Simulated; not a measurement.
# BaMg2Ag2Ge2, r2SCAN: a self-consistent calculation at fixed positions

Program: an electronic-structure code (development build), plane waves with its own PAW datasets. The cell is a known structure type with other elements put in, at an estimated volume. It was generated, and needn't be a real material.

## Input

Lengths are in Å, energies in eV and positions fractional. Keys for the starting density, mixing and convergence are left out.

```yaml
crystal:
  lattice:
    - [4.825637, 0.0, 0.0]
    - [-2.412818, 4.179125, 0.0]
    - [0.0, -2.78608, 9.126843]
  atoms:
    - { symbol: Ba, position: [0.0, 0.0, 0.0] }
    - { symbol: Mg, position: [0.86435, 0.7287, 0.59305] }
    - { symbol: Mg, position: [0.13565, 0.2713, 0.40695] }
    - { symbol: Ag, position: [0.4296, 0.8592, 0.2888] }
    - { symbol: Ag, position: [0.5704, 0.1408, 0.7112] }
    - { symbol: Ge, position: [0.75706, 0.51412, 0.27118] }
    - { symbol: Ge, position: [0.24294, 0.48588, 0.72882] }
kpoints:
  mp_grid: { grid: [4, 5, 2], shift: [0.5, 0.5, 0.5] }
magnetization:
  spin_polarized: false
scf:
  occupations: { method: fermi_dirac }
  lower_state_search: "off"
hamiltonian:
  pseudopotentials: { kind: paw }
  xc: r2scan
basis:
  ecutwfc: 500
```

## Result

- Free energy: -33633.3055 eV per cell, -4804.7579 eV per atom (its zero depends on the PAW datasets)
- Energy extrapolated to zero smearing: -33633.2853 eV per cell
- Valence electrons: 96
- k-points at the start of the run: 20
- Spin: not polarised

Electrons near each atom are the smooth valence density's integral over a sphere (radii in Å: Ba 1.40, Mg 1.40, Ag 1.40, Ge 1.40). The spheres may overlap, only waves up to 11 Å⁻¹ are summed, and the values aren't ionic charges.

| Atom | Electrons |
|---|---|
| Ba 1 | 7.35 |
| Mg 2 | 8.79 |
| Mg 3 | 8.79 |
| Ag 4 | 18.01 |
| Ag 5 | 18.01 |
| Ge 6 | 12.85 |
| Ge 7 | 12.85 |

Long-wave Fourier components of the smooth valence density, as its integral over the cell times exp(-iG·r), in electrons:

| h k l | d, Å | Re | Im |
|---|---|---|---|
| 0 0 1 | 9.127 | -19.4 | 0.00 |
| 0 0 2 | 4.563 | -38.3 | 0.00 |
| 0 1 -1 | 4.131 | -10.6 | 0.00 |
| 1 -1 0 | 4.131 | -10.6 | 0.00 |
| 1 0 0 | 4.131 | -10.6 | 0.00 |
| 0 1 0 | 3.997 | -0.43 | 0.00 |
| 1 0 -1 | 3.997 | -0.42 | 0.00 |
| 1 -1 1 | 3.997 | -0.41 | 0.00 |
| 0 1 -2 | 3.567 | 5.26 | 0.00 |
| 1 0 1 | 3.567 | 5.25 | 0.00 |
| 1 -1 -1 | 3.567 | 5.23 | 0.00 |
| 0 1 1 | 3.322 | 18.3 | 0.00 |
| 1 -1 2 | 3.322 | 18.3 | 0.00 |
| 1 0 -2 | 3.322 | 18.3 | 0.00 |

This state isn't known to be the ground state.
